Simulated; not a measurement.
# Bi2Mg2Sr, PBEsol: a self-consistent calculation at fixed positions

Program: an electronic-structure code (development build), plane waves with its own PAW datasets. The cell is a known structure type with other elements put in, then strained and with its atoms displaced. It was generated, and needn't be a real material.

## Input

Lengths are in Å, energies in eV and positions fractional. Keys for the starting density, mixing and convergence are left out.

```yaml
crystal:
  lattice:
    - [2.413992, 4.078778, -0.065821]
    - [-2.499361, 4.128066, -0.053675]
    - [-0.020543, -0.116689, 8.035763]
  atoms:
    - { symbol: Bi, position: [0.319647, 0.342689, 0.260672], spin: 0.2 }
    - { symbol: Bi, position: [0.7133, 0.683671, 0.732689], spin: 0.2 }
    - { symbol: Mg, position: [0.379234, 0.314707, 0.632882], spin: 0.2 }
    - { symbol: Mg, position: [0.644187, 0.678595, 0.368239], spin: 0.2 }
    - { symbol: Sr, position: [0.049175, 0.988956, 0.004092], spin: 0.2 }
kpoints:
  mp_grid: { grid: [4, 4, 3], shift: [0.0, 0.0, 0.5] }
magnetization:
  spin_polarized: true
scf:
  occupations: { method: fermi_dirac, width: 0.0245 }
hamiltonian:
  pseudopotentials: { kind: paw }
  xc: pbesol
basis:
  ecutwfc: 420
total_charge: 1.0
```

## Result

- Free energy: -31809.7570 eV per cell, -6361.9514 eV per atom (its zero depends on the PAW datasets)
- Energy extrapolated to zero smearing: -31809.7530 eV per cell
- Valence electrons: 59
- k-points at the start of the run: 26
- Spin: collinear, with every site's spin moment under 0.01 μB

Electrons near each atom are the smooth valence density's integral over a sphere (radii in Å: Bi 1.40, Mg 1.40, Sr 1.40). The spheres may overlap, only waves up to 11 Å⁻¹ are summed, and the values aren't ionic charges.

| Atom | Electrons |
|---|---|
| Bi 1 | 12.94 |
| Bi 2 | 12.93 |
| Mg 3 | 8.81 |
| Mg 4 | 8.81 |
| Sr 5 | 7.94 |

Long-wave Fourier components of the smooth valence density, as its integral over the cell times exp(-iG·r), in electrons:

| h k l | d, Å | Re | Im |
|---|---|---|---|
| 0 0 1 | 8.033 | -6.30 | -0.23 |
| 0 1 0 | 4.253 | -10.5 | 1.15 |
| 1 0 0 | 4.177 | -11.6 | -0.42 |
| 1 1 0 | 4.101 | -14.0 | 1.46 |
| 0 0 2 | 4.017 | -15.5 | -1.15 |
| 0 1 -1 | 3.775 | 17.6 | -1.47 |
| 0 1 1 | 3.743 | 4.17 | 1.52 |
| 1 0 -1 | 3.736 | 22.8 | -3.86 |
| 1 1 -1 | 3.697 | 7.16 | 0.80 |
| 1 0 1 | 3.677 | 3.10 | -1.59 |
| 1 1 1 | 3.611 | 13.9 | -3.60 |
| 0 1 -2 | 2.936 | 22.5 | 0.31 |
| 1 0 -2 | 2.924 | 17.9 | -2.20 |
| 1 1 -2 | 2.912 | 3.93 | -3.02 |

This state isn't known to be the ground state.
